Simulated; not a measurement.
# K2Mn2O6, PBE +U: a self-consistent calculation at fixed positions

Program: an electronic-structure code (development build), plane waves with its own PAW datasets. The cell is a known structure type with other elements put in, at an estimated volume. It was generated, and needn't be a real material.

## Input

Lengths are in Å, energies in eV and positions fractional. Keys for the starting density, mixing and convergence are left out.

```yaml
crystal:
  lattice:
    - [2.94001182, 5.09223948, 0.0]
    - [-2.94001182, 5.09223948, 0.0]
    - [0.0, -3.39482227, 4.87989738]
  atoms:
    - { symbol: K, position: [0.0, 0.0, 0.0] }
    - { symbol: K, position: [0.5, 0.5, 0.5] }
    - { symbol: Mn, position: [0.22236, 0.22236, 0.66708], spin: 4.5 }
    - { symbol: Mn, position: [0.72236, 0.72236, 0.16708], spin: 4.5 }
    - { symbol: O, position: [0.40324, 0.52224, 0.86302] }
    - { symbol: O, position: [0.93754, 0.40324, 0.86302] }
    - { symbol: O, position: [0.52224, 0.93754, 0.86302] }
    - { symbol: O, position: [0.43754, 0.02224, 0.36302] }
    - { symbol: O, position: [0.02224, 0.90324, 0.36302] }
    - { symbol: O, position: [0.90324, 0.43754, 0.36302] }
kpoints:
  mp_grid: { grid: [4, 4, 4], shift: [0.0, 0.0, 0.5] }
magnetization:
  spin_polarized: true
scf:
  occupations: { method: cold, width: 0.0168 }
hamiltonian:
  pseudopotentials: { kind: paw }
  xc: pbe
  hubbard:
    projectors: all-electron-ortho-atomic
    sites: [{ species: Mn, l: d, u_eff: 5.91 }]
    double_counting: amf
basis:
  ecutwfc: 420
```

## Result

- Free energy: -14276.6819 eV per cell, -1427.6682 eV per atom (its zero depends on the PAW datasets)
- Energy extrapolated to zero smearing: -14276.6818 eV per cell
- Valence electrons: 84
- k-points at the start of the run: 10
- Spin: collinear
- Total spin moment of the cell: about 4.0 μB

Electrons near each atom are the smooth valence density's integral over a sphere (radii in Å: K 1.40, Mn 1.40, O 0.95). The spheres may overlap, only waves up to 11 Å⁻¹ are summed, and the values aren't ionic charges. The spin moments are the program's own, from other spheres that don't overlap.

| Atom | Electrons | Spin moment, μB |
|---|---|---|
| K 1 | 8.00 | 0.01 |
| K 2 | 8.00 | 0.01 |
| Mn 3 | 14.17 | -0.17 |
| Mn 4 | 14.17 | -0.17 |
| O 5 | 5.45 | 0.66 |
| O 6 | 5.45 | 0.66 |
| O 7 | 5.45 | 0.66 |
| O 8 | 5.45 | 0.66 |
| O 9 | 5.45 | 0.66 |
| O 10 | 5.45 | 0.66 |

Long-wave Fourier components of the smooth valence density, as its integral over the cell times exp(-iG·r), in electrons:

| h k l | d, Å | Re | Im |
|---|---|---|---|
| 0 1 -1 | 4.180 | -15.7 | 14.7 |
| 1 0 -1 | 4.180 | -15.7 | 14.7 |
| 1 1 0 | 4.180 | -15.7 | -14.7 |
| 0 1 1 | 2.972 | 20.9 | 6.68 |
| 1 0 1 | 2.972 | 20.9 | 6.68 |
| 1 1 -2 | 2.972 | 20.9 | -6.68 |
| 1 2 -1 | 2.940 | 20.3 | 0.00 |
| 2 1 -1 | 2.940 | 20.3 | 0.00 |
| 1 -1 0 | 2.940 | 20.3 | 0.00 |
| 1 2 -2 | 2.518 | 8.17 | 7.06 |
| 2 1 -2 | 2.518 | -8.17 | -7.06 |
| 1 2 0 | 2.518 | -8.17 | 7.06 |
| 1 -1 1 | 2.518 | -8.17 | 7.06 |
| 1 -1 -1 | 2.518 | 8.17 | 7.06 |

This state isn't known to be the ground state.
